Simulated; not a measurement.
# C4K4, PBE: a self-consistent calculation at fixed positions

Program: an electronic-structure code (development build), plane waves with its own PAW datasets. The cell is strained, with displaced atoms. It was generated, and needn't be a real material.

## Input

Lengths are in Å, energies in eV and positions fractional. Keys for the starting density, mixing and convergence are left out.

```yaml
crystal:
  lattice:
    - [4.001455, 6.340862, -0.020634]
    - [3.900825, -2.049721, 0.00729]
    - [2.697789, 2.156544, -7.650333]
  atoms:
    - { symbol: C, position: [0.267484, 0.499511, 0.720817] }
    - { symbol: C, position: [0.745215, 0.038059, 0.758764] }
    - { symbol: C, position: [0.231704, 0.991267, 0.268397] }
    - { symbol: C, position: [0.764876, 0.512393, 0.235726] }
    - { symbol: K, position: [0.001733, 0.015477, 0.995843] }
    - { symbol: K, position: [0.505831, 0.514307, 0.997185] }
    - { symbol: K, position: [0.990804, 0.526408, 0.493776] }
    - { symbol: K, position: [0.511967, 0.981308, 0.498881] }
kpoints:
  mp_grid: { grid: [3, 4, 3], shift: [0.5, 0.5, 0.0] }
magnetization:
  spin_polarized: false
scf:
  occupations: { method: fermi_dirac }
  lower_state_search: "off"
hamiltonian:
  pseudopotentials: { kind: paw }
  xc: pbe
basis:
  ecutwfc: 420
```

## Result

- Free energy: -7132.1991 eV per cell, -891.5249 eV per atom (its zero depends on the PAW datasets)
- Energy extrapolated to zero smearing: -7131.8575 eV per cell
- Valence electrons: 52
- k-points at the start of the run: 18
- Spin: not polarised

Electrons near each atom are the smooth valence density's integral over a sphere (radii in Å: C 1.06, K 1.40). The spheres may overlap, only waves up to 11 Å⁻¹ are summed, and the values aren't ionic charges.

| Atom | Electrons |
|---|---|
| C 1 | 3.04 |
| C 2 | 3.05 |
| C 3 | 3.04 |
| C 4 | 3.05 |
| K 5 | 7.83 |
| K 6 | 7.82 |
| K 7 | 7.84 |
| K 8 | 7.83 |

Long-wave Fourier components of the smooth valence density, as its integral over the cell times exp(-iG·r), in electrons:

| h k l | d, Å | Re | Im |
|---|---|---|---|
| 0 0 1 | 7.643 | -0.60 | -0.05 |
| 1 0 0 | 6.899 | 0.28 | 1.27 |
| 1 0 1 | 6.519 | 0.01 | -0.64 |
| 1 0 -1 | 4.355 | 0.08 | 1.94 |
| 0 1 0 | 4.347 | -0.05 | 1.44 |
| 1 0 2 | 4.073 | -0.46 | 1.39 |
| 0 1 1 | 4.037 | 1.22 | -1.62 |
| 1 1 1 | 3.873 | 13.0 | -0.68 |
| 0 0 2 | 3.822 | 13.2 | 0.53 |
| 2 0 1 | 3.728 | -0.01 | -0.40 |
| 1 1 0 | 3.705 | 0.84 | -1.00 |
| 1 -1 0 | 3.650 | -0.08 | 0.53 |
| 0 1 -1 | 3.564 | -1.03 | -1.92 |
| 2 0 0 | 3.450 | 12.4 | -0.43 |

This state isn't known to be the ground state.
